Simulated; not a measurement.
# Th2Cl8, a composed functional: a self-consistent calculation at fixed positions

Program: an electronic-structure code (development build), plane waves with its own PAW datasets. The cell is a known structure type with other elements put in, at an estimated volume. It was generated, and needn't be a real material.

## Input

Lengths are in Å, energies in eV and positions fractional. Keys for the starting density, mixing and convergence are left out.

```yaml
crystal:
  lattice:
    - [-4.230943, 4.230943, 3.750852]
    - [4.230943, -4.230943, 3.750852]
    - [4.230943, 4.230943, -3.750852]
  atoms:
    - { symbol: Th, position: [0.0, 0.0, 0.0] }
    - { symbol: Th, position: [0.75, 0.25, 0.5] }
    - { symbol: Cl, position: [0.195, 0.917, 0.278] }
    - { symbol: Cl, position: [0.667, 0.889, 0.222] }
    - { symbol: Cl, position: [0.639, 0.917, 0.722] }
    - { symbol: Cl, position: [0.667, 0.445, 0.778] }
    - { symbol: Cl, position: [0.555, 0.333, 0.222] }
    - { symbol: Cl, position: [0.083, 0.805, 0.722] }
    - { symbol: Cl, position: [0.111, 0.333, 0.778] }
    - { symbol: Cl, position: [0.083, 0.361, 0.278] }
kpoints:
  mp_grid: { grid: [3, 3, 3], shift: [0.0, 0.0, 0.0] }
magnetization:
  spin_polarized: false
scf:
  occupations: { method: fermi_dirac }
  lower_state_search: "off"
hamiltonian:
  pseudopotentials: { kind: paw }
  xc: { exchange: b88, correlation: lda }
total_charge: 1
basis:
  ecutwfc: 420
```

## Result

- Free energy: -35615.2354 eV per cell, -3561.5235 eV per atom (its zero depends on the PAW datasets)
- Energy extrapolated to zero smearing: -35615.1100 eV per cell
- Valence electrons: 79
- k-points at the start of the run: 6
- Spin: not polarised

Electrons near each atom are the smooth valence density's integral over a sphere (radii in Å: Th 1.40, Cl 1.28). The spheres may overlap, only waves up to 11 Å⁻¹ are summed, and the values aren't ionic charges.

| Atom | Electrons |
|---|---|
| Th 1 | 8.81 |
| Th 2 | 8.81 |
| Cl 3 | 6.32 |
| Cl 4 | 6.32 |
| Cl 5 | 6.32 |
| Cl 6 | 6.32 |
| Cl 7 | 6.32 |
| Cl 8 | 6.32 |
| Cl 9 | 6.32 |
| Cl 10 | 6.32 |

Long-wave Fourier components of the smooth valence density, as its integral over the cell times exp(-iG·r), in electrons:

| h k l | d, Å | Re | Im |
|---|---|---|---|
| 0 1 0 | 5.613 | 9.71 | -9.71 |
| 0 1 -1 | 5.613 | 9.71 | 9.71 |
| 1 0 0 | 5.613 | 9.71 | 9.71 |
| 1 0 -1 | 5.613 | 9.71 | -9.71 |
| 1 -1 1 | 4.231 | 13.8 | 0.00 |
| 1 -1 -1 | 4.231 | 13.8 | 0.00 |
| 1 -2 0 | 3.379 | 0.03 | -0.03 |
| 0 1 1 | 3.379 | 0.03 | 0.03 |
| 0 1 -2 | 3.379 | 0.03 | -0.03 |
| 1 0 1 | 3.379 | 0.03 | -0.03 |
| 1 0 -2 | 3.379 | 0.03 | 0.03 |
| 1 -2 1 | 3.379 | 0.03 | 0.03 |
| 2 -1 0 | 3.379 | 0.03 | -0.03 |
| 2 -1 -1 | 3.379 | 0.03 | 0.03 |

This state isn't known to be the ground state.
